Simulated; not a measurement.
# InAu2Tb, PBE: a self-consistent calculation at fixed positions

Program: an electronic-structure code (development build), plane waves with its own PAW datasets. The cell is a known structure type with other elements put in, then strained and with its atoms displaced. It was generated, and needn't be a real material.

## Input

Lengths are in Å, energies in eV and positions fractional. Keys for the starting density, mixing and convergence are left out.

```yaml
crystal:
  lattice:
    - [0.010323, 3.479176, 3.497651]
    - [3.462681, 0.057404, 3.45057]
    - [3.481176, 3.45059, 0.038909]
  atoms:
    - { symbol: In, position: [0.441911, 0.494158, 0.525128] }
    - { symbol: Au, position: [0.203135, 0.269048, 0.241724] }
    - { symbol: Au, position: [0.745032, 0.765997, 0.721183] }
    - { symbol: Tb, position: [0.001021, 0.013786, 0.005911] }
kpoints:
  mp_grid: { grid: [5, 5, 5], shift: [0.5, 0.5, 0.0] }
magnetization:
  spin_polarized: false
scf:
  occupations: { method: fermi_dirac, width: 0.0542 }
  lower_state_search: "off"
hamiltonian:
  pseudopotentials: { kind: paw }
  xc: pbe
basis:
  ecutwfc: 420
```

## Result

- Free energy: -41837.1664 eV per cell, -10459.2916 eV per atom (its zero depends on the PAW datasets)
- Energy extrapolated to zero smearing: -41836.9819 eV per cell
- Valence electrons: 70
- k-points at the start of the run: 63
- Spin: not polarised

Electrons near each atom are the smooth valence density's integral over a sphere (radii in Å: In 1.40, Au 1.40, Tb 1.40). The spheres may overlap, only waves up to 11 Å⁻¹ are summed, and the values aren't ionic charges.

| Atom | Electrons |
|---|---|
| In 1 | 11.51 |
| Au 2 | 17.92 |
| Au 3 | 17.93 |
| Tb 4 | 16.99 |

Long-wave Fourier components of the smooth valence density, as the integral over the cell of the density times exp(-iG·r), in electrons:

| h k l | d, Å | Re | Im |
|---|---|---|---|
| 1 1 1 | 4.028 | 3.23 | -4.38 |
| 1 0 0 | 4.012 | 9.03 | -2.82 |
| 0 0 1 | 3.967 | 2.95 | 0.72 |
| 0 1 0 | 3.939 | 4.34 | -1.51 |
| 0 1 1 | 3.467 | -5.01 | -2.80 |
| 1 1 0 | 3.454 | -5.42 | 0.72 |
| 1 0 1 | 3.435 | -4.01 | -6.05 |
| 2 1 1 | 2.467 | 32.5 | 8.30 |
| 1 1 2 | 2.450 | 33.8 | 4.26 |
| 1 0 -1 | 2.450 | 33.6 | 4.20 |
| 1 2 1 | 2.444 | 34.2 | 0.72 |
| 1 -1 0 | 2.430 | 33.2 | 7.73 |
| 0 1 -1 | 2.406 | 33.4 | -3.47 |
| 2 2 1 | 2.097 | 6.63 | -4.28 |

This state isn't known to be the ground state. Spin polarisation was switched off, and a magnetic state may lie much lower.
